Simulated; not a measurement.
# IK4As2, LDA: a self-consistent calculation at fixed positions

Program: an electronic-structure code (development build), plane waves with its own PAW datasets. The cell is a known structure type with other elements put in, at an estimated volume. It was generated, and needn't be a real material.

## Input

Lengths are in Å, energies in eV and positions fractional. Keys for the starting density, mixing and convergence are left out.

```yaml
crystal:
  lattice:
    - [2.985987, 5.17188, 0.0]
    - [-2.985987, 5.17188, 0.0]
    - [0.0, -3.447917, 9.040959]
  atoms:
    - { symbol: I, position: [0.0, 0.0, 0.0] }
    - { symbol: K, position: [0.37615, 0.37615, 0.12845] }
    - { symbol: K, position: [0.62385, 0.62385, 0.87155] }
    - { symbol: As, position: [0.07985, 0.07985, 0.23955] }
    - { symbol: As, position: [0.92015, 0.92015, 0.76045] }
    - { symbol: K, position: [0.20833, 0.20833, 0.62499] }
    - { symbol: K, position: [0.79167, 0.79167, 0.37501] }
kpoints:
  mp_grid: { grid: [4, 4, 2], shift: [0.5, 0.5, 0.5] }
magnetization:
  spin_polarized: false
scf:
  occupations: { method: fermi_dirac }
  lower_state_search: "off"
hamiltonian:
  pseudopotentials: { kind: paw }
  xc: lda
basis:
  ecutwfc: 420
```

## Result

- Free energy: -22885.3835 eV per cell, -3269.3405 eV per atom (its zero depends on the PAW datasets)
- Energy extrapolated to zero smearing: -22885.2843 eV per cell
- Valence electrons: 83
- k-points at the start of the run: 10
- Spin: not polarised

Electrons near each atom are the smooth valence density's integral over a sphere (radii in Å: I 1.40, K 1.40, As 1.40). The spheres may overlap, only waves up to 11 Å⁻¹ are summed, and the values aren't ionic charges.

| Atom | Electrons |
|---|---|
| I 1 | 15.72 |
| K 2 | 7.82 |
| K 3 | 7.82 |
| As 4 | 14.38 |
| As 5 | 14.38 |
| K 6 | 7.81 |
| K 7 | 7.81 |

Long-wave Fourier components of the smooth valence density, as its integral over the cell times exp(-iG·r), in electrons:

| h k l | d, Å | Re | Im |
|---|---|---|---|
| 0 0 1 | 9.041 | 17.3 | 0.00 |
| 0 1 0 | 5.080 | 30.3 | 0.00 |
| 1 0 0 | 5.080 | 30.3 | 0.00 |
| 1 1 -1 | 5.080 | 30.3 | 0.00 |
| 0 1 -1 | 4.832 | 15.7 | 0.00 |
| 1 0 -1 | 4.832 | 15.7 | 0.00 |
| 1 1 0 | 4.832 | 15.7 | 0.00 |
| 0 0 2 | 4.521 | -12.6 | 0.00 |
| 0 1 1 | 4.112 | -3.96 | 0.00 |
| 1 0 1 | 4.112 | -3.96 | 0.00 |
| 1 1 -2 | 4.112 | -3.96 | 0.00 |
| 1 1 1 | 3.743 | 13.5 | 0.00 |
| 0 1 -2 | 3.743 | 13.5 | 0.00 |
| 1 0 -2 | 3.743 | 13.5 | 0.00 |

This state isn't known to be the ground state.
